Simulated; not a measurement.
# Ge2Se6Li4, a composed functional: a self-consistent calculation at fixed positions

Program: an electronic-structure code (development build), plane waves with its own PAW datasets. The cell is a known structure type with other elements put in, at an estimated volume, with no exact symmetry. It was generated, and needn't be a real material.

## Input

Lengths are in Å, energies in eV and positions fractional. Keys for the starting density, mixing and convergence are left out.

```yaml
crystal:
  lattice:
    - [0.13352751, 6.83275933, -0.02000726]
    - [5.96956212, -3.3004864, 0.03778197]
    - [3.82379831, 0.09245898, -6.43258426]
  atoms:
    - { symbol: Ge, position: [0.161575, 0.447666, 0.858537] }
    - { symbol: Ge, position: [0.331835, 0.471937, 0.343808] }
    - { symbol: Se, position: [0.180187, 0.210199, 0.72904] }
    - { symbol: Se, position: [0.041631, 0.228547, 0.216215] }
    - { symbol: Se, position: [0.510835, 0.851506, 0.720998] }
    - { symbol: Se, position: [0.334321, 0.848506, 0.232687] }
    - { symbol: Se, position: [0.793813, 0.503454, 0.761517] }
    - { symbol: Se, position: [0.68432, 0.534764, 0.245248] }
    - { symbol: Li, position: [0.475407, 0.140957, 0.842746] }
    - { symbol: Li, position: [0.642003, 0.149354, 0.319203] }
    - { symbol: Li, position: [0.813824, 0.731275, 0.917661] }
    - { symbol: Li, position: [0.970457, 0.726455, 0.403938] }
kpoints:
  mp_grid: { grid: [3, 4, 3], shift: [0.5, 0.0, 0.0] }
magnetization:
  spin_polarized: false
scf:
  occupations: { method: fermi_dirac }
  lower_state_search: "off"
hamiltonian:
  pseudopotentials: { kind: paw }
  xc:
    exchange: { pbe: { weight: 1.0, kappa: 0.733, mu: 0.1143 } }
    correlation: pbe
basis:
  ecutwfc: 420
```

## Result

- Free energy: -41775.3699 eV per cell, -3481.2808 eV per atom (its zero depends on the PAW datasets)
- Energy extrapolated to zero smearing: -41775.3646 eV per cell
- Valence electrons: 136
- k-points at the start of the run: 19
- Spin: not polarised

Electrons near each atom are the smooth valence density's integral over a sphere (radii in Å: Ge 1.40, Se 1.40, Li 1.40). The spheres may overlap, only waves up to 11 Å⁻¹ are summed, and the values aren't ionic charges.

| Atom | Electrons |
|---|---|
| Ge 1 | 13.06 |
| Ge 2 | 13.07 |
| Se 3 | 15.13 |
| Se 4 | 15.08 |
| Se 5 | 14.97 |
| Se 6 | 15.09 |
| Se 7 | 15.02 |
| Se 8 | 15.18 |
| Li 9 | 3.17 |
| Li 10 | 2.95 |
| Li 11 | 3.23 |
| Li 12 | 3.00 |

Long-wave Fourier components of the smooth valence density, as its integral over the cell times exp(-iG·r), in electrons:

| h k l | d, Å | Re | Im |
|---|---|---|---|
| 0 0 1 | 6.450 | 2.98 | -0.94 |
| 1 0 0 | 5.790 | -3.83 | -17.8 |
| 0 1 1 | 5.699 | 1.73 | -0.82 |
| 1 -1 0 | 5.631 | 5.75 | 16.4 |
| 0 1 0 | 5.201 | -26.7 | -6.11 |
| 1 0 1 | 5.097 | 5.06 | 4.46 |
| 1 -1 -1 | 4.954 | -3.47 | 4.18 |
| 1 0 -1 | 3.800 | 12.1 | -2.76 |
| 1 -1 1 | 3.769 | -5.19 | -2.20 |
| 0 1 2 | 3.709 | 12.3 | -18.9 |
| 1 1 1 | 3.524 | -8.27 | -42.1 |
| 2 -1 0 | 3.414 | 55.9 | 1.77 |
| 1 -2 -1 | 3.406 | 9.19 | -46.5 |
| 0 1 -1 | 3.311 | -5.48 | -4.75 |

This state isn't known to be the ground state.
